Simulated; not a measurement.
# C2BrH5, BLYP: a self-consistent calculation at fixed positions

Program: an electronic-structure code (development build), plane waves with its own PAW datasets. The system is an isolated atom, molecule or cluster in a periodic box.

## Input

Lengths are in Å, energies in eV and positions fractional. Keys for the starting density, mixing and convergence are left out.

```yaml
crystal:
  lattice:
    - [12.798051, 0.0, 0.0]
    - [0.0, 13.028535, 0.0]
    - [0.0, 0.0, 12.020019]
  atoms:
    - { symbol: C, position: [0.547198229, 0.495868266, 0.501968458] }
    - { symbol: C, position: [0.443914009, 0.559395139, 0.500648415] }
    - { symbol: Br, position: [0.531140237, 0.377991747, 0.590293622] }
    - { symbol: H, position: [0.560065787, 0.488169691, 0.409706378] }
    - { symbol: H, position: [0.615200893, 0.537697223, 0.519585948] }
    - { symbol: H, position: [0.433599305, 0.58011935, 0.586306265] }
    - { symbol: H, position: [0.384799107, 0.514670478, 0.470785494] }
    - { symbol: H, position: [0.454052206, 0.622008253, 0.45821872] }
kpoints:
  mp_grid: { grid: [1, 1, 1], shift: [0.0, 0.0, 0.0] }
magnetization:
  spin_polarized: false
scf:
  occupations: { method: fixed }
  lower_state_search: "off"
hamiltonian:
  pseudopotentials: { kind: paw }
  xc: blyp
basis:
  ecutwfc: 420
```

## Result

- Free energy: -3378.4094 eV per cell, -422.3012 eV per atom (its zero depends on the PAW datasets)
- Valence electrons: 20
- k-points at the start of the run: 1
- Spin: not polarised

Electrons near each atom are the smooth valence density's integral over a sphere (radii in Å: C 1.06, Br 1.40, H 0.66). The spheres may overlap, only waves up to 11 Å⁻¹ are summed, and the values aren't ionic charges.

| Atom | Electrons |
|---|---|
| C 1 | 4.46 |
| C 2 | 4.82 |
| Br 3 | 6.23 |
| H 4 | 0.85 |
| H 5 | 0.94 |
| H 6 | 0.91 |
| H 7 | 0.97 |
| H 8 | 1.05 |

Long-wave Fourier components of the smooth valence density, as its integral over the cell times exp(-iG·r), in electrons:

| h k l | d, Å | Re | Im |
|---|---|---|---|
| 0 1 0 | 13.028 | -16.7 | -2.04 |
| 1 0 0 | 12.798 | -18.1 | 0.77 |
| 0 0 1 | 12.020 | -17.8 | 3.37 |
| 1 1 0 | 9.130 | 16.8 | 1.43 |
| 1 -1 0 | 9.130 | 13.4 | -2.54 |
| 0 1 1 | 8.835 | 17.3 | -1.03 |
| 0 1 -1 | 8.835 | 12.8 | 3.50 |
| 1 0 1 | 8.762 | 15.5 | -3.65 |
| 1 0 -1 | 8.762 | 16.6 | 2.60 |
| 1 1 1 | 7.271 | -16.8 | 1.70 |
| 1 1 -1 | 7.271 | -13.3 | -3.41 |
| 1 -1 1 | 7.271 | -9.62 | 3.28 |
| 1 -1 -1 | 7.271 | -14.5 | -0.03 |
| 0 2 0 | 6.514 | 9.43 | 1.53 |

This state isn't known to be the ground state.
